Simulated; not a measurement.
# Sb3Cu2Pr2, r2SCAN: a self-consistent calculation at fixed positions

Program: an electronic-structure code (development build), plane waves with its own PAW datasets. The cell is a crystal's, with a point defect. It was generated, and needn't be a real material.

## Input

Lengths are in Å, energies in eV and positions fractional. Keys for the starting density, mixing and convergence are left out.

```yaml
crystal:
  lattice:
    - [4.36203, -0.07059, -0.219584]
    - [-0.07059, 4.360875, 0.03712]
    - [-0.51836, 0.087626, 10.027132]
  atoms:
    - { symbol: Sb, position: [0.349975, 0.268497, 0.645604] }
    - { symbol: Sb, position: [0.707609, 0.779693, 0.321852] }
    - { symbol: Cu, position: [0.784386, 0.272025, 0.973818] }
    - { symbol: Cu, position: [0.25493, 0.727675, 0.98341] }
    - { symbol: Pr, position: [0.291346, 0.215928, 0.257671] }
    - { symbol: Pr, position: [0.804201, 0.7738, 0.758371] }
    - { symbol: Sb, position: [0.266851, 0.708851, 0.49701] }
kpoints:
  mp_grid: { grid: [4, 4, 2], shift: [0.0, 0.5, 0.5] }
magnetization:
  spin_polarized: false
scf:
  occupations: { method: fermi_dirac }
  lower_state_search: standard
hamiltonian:
  pseudopotentials: { kind: paw }
  xc: r2scan
basis:
  ecutwfc: 500
```

## Result

- Free energy: -46652.5290 eV per cell, -6664.6470 eV per atom (its zero depends on the PAW datasets)
- Energy extrapolated to zero smearing: -46652.1897 eV per cell
- Valence electrons: 109
- k-points at the start of the run: 16
- Spin: not polarised

Electrons near each atom are the smooth valence density's integral over a sphere (radii in Å: Sb 1.40, Cu 1.40, Pr 1.40). The spheres may overlap, only waves up to 11 Å⁻¹ are summed, and the values aren't ionic charges.

| Atom | Electrons |
|---|---|
| Sb 1 | 13.39 |
| Sb 2 | 13.39 |
| Cu 3 | 18.17 |
| Cu 4 | 18.18 |
| Pr 5 | 10.49 |
| Pr 6 | 10.41 |
| Sb 7 | 13.46 |

Long-wave Fourier components of the smooth valence density, as its integral over the cell times exp(-iG·r), in electrons:

| h k l | d, Å | Re | Im |
|---|---|---|---|
| 0 0 1 | 9.988 | 7.77 | 3.17 |
| 0 0 2 | 4.994 | 16.1 | 9.27 |
| 0 1 0 | 4.359 | -3.71 | 10.9 |
| 1 0 0 | 4.343 | -7.23 | -10.0 |
| 1 0 -1 | 4.139 | 9.21 | 9.24 |
| 0 1 1 | 4.017 | 2.41 | -11.5 |
| 0 1 -1 | 3.973 | -6.11 | -3.66 |
| 1 0 1 | 3.843 | 10.1 | 14.0 |
| 1 0 -2 | 3.455 | 20.9 | -18.9 |
| 0 0 3 | 3.329 | 36.8 | 17.4 |
| 0 1 2 | 3.308 | -24.8 | 7.72 |
| 0 1 -2 | 3.260 | 5.46 | 4.70 |
| 1 -1 0 | 3.126 | -10.8 | 2.70 |
| 1 0 2 | 3.124 | -11.1 | -9.11 |

This state isn't known to be the ground state.
